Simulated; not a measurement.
# Cs2F6YK, LDA with spin-orbit coupling: a self-consistent calculation at fixed positions

Program: an electronic-structure code (development build), plane waves with its own PAW datasets. The cell is a known structure type with other elements put in, at an estimated volume. It was generated, and needn't be a real material.

## Input

Lengths are in Å, energies in eV and positions fractional. Keys for the starting density, mixing and convergence are left out.

```yaml
crystal:
  lattice:
    - [0.0, 4.794649, 4.794649]
    - [4.794649, 0.0, 4.794649]
    - [4.794649, 4.794649, 0.0]
  atoms:
    - { symbol: Cs, position: [0.25, 0.25, 0.25] }
    - { symbol: Cs, position: [0.75, 0.75, 0.75] }
    - { symbol: F, position: [0.78, 0.22, 0.22] }
    - { symbol: F, position: [0.22, 0.78, 0.22] }
    - { symbol: F, position: [0.22, 0.78, 0.78] }
    - { symbol: F, position: [0.78, 0.22, 0.78] }
    - { symbol: F, position: [0.22, 0.22, 0.78] }
    - { symbol: F, position: [0.78, 0.78, 0.22] }
    - { symbol: "Y", position: [0.0, 0.0, 0.0] }
    - { symbol: K, position: [0.5, 0.5, 0.5] }
kpoints:
  mp_grid: { grid: [3, 3, 3], shift: [0.0, 0.0, 0.0] }
magnetization:
  noncollinear: true
  spin_orbit: true
scf:
  occupations: { method: fermi_dirac }
hamiltonian:
  pseudopotentials: { kind: paw_fr }
  xc: lda
basis:
  ecutwfc: 420
```

## Result

- Free energy: -21039.5604 eV per cell, -2103.9560 eV per atom (its zero depends on the PAW datasets)
- Energy extrapolated to zero smearing: -21039.5604 eV per cell
- Valence electrons: 80
- k-points at the start of the run: 4
- Spin: spinor wavefunctions, with every site's spin moment under 0.01 μB

Electrons near each atom are the smooth valence density's integral over a sphere (radii in Å: Cs 1.40, F 0.96, Y 1.40, K 1.40). The spheres may overlap, only waves up to 11 Å⁻¹ are summed, and the values aren't ionic charges.

| Atom | Electrons |
|---|---|
| Cs 1 | 6.65 |
| Cs 2 | 6.65 |
| F 3 | 6.69 |
| F 4 | 6.69 |
| F 5 | 6.69 |
| F 6 | 6.69 |
| F 7 | 6.69 |
| F 8 | 6.69 |
| Y 9 | 9.37 |
| K 10 | 7.83 |

Long-wave Fourier components of the smooth valence density, as its integral over the cell times exp(-iG·r), in electrons:

| h k l | d, Å | Re | Im |
|---|---|---|---|
| 0 0 1 | 5.536 | 8.56 | 0.00 |
| 0 1 0 | 5.536 | 8.56 | 0.00 |
| 1 0 0 | 5.536 | 8.56 | 0.00 |
| 1 1 1 | 5.536 | 8.56 | 0.00 |
| 0 1 1 | 4.795 | 17.4 | 0.00 |
| 1 0 1 | 4.795 | 17.4 | 0.00 |
| 1 1 0 | 4.795 | 17.4 | 0.00 |
| 0 1 -1 | 3.390 | 8.92 | 0.00 |
| 1 0 -1 | 3.390 | 8.92 | 0.00 |
| 1 1 2 | 3.390 | 8.92 | 0.00 |
| 1 -1 0 | 3.390 | 8.92 | 0.00 |
| 1 2 1 | 3.390 | 8.92 | 0.00 |
| 2 1 1 | 3.390 | 8.92 | 0.00 |
| 0 1 2 | 2.891 | -1.55 | 0.00 |

This state isn't known to be the ground state.
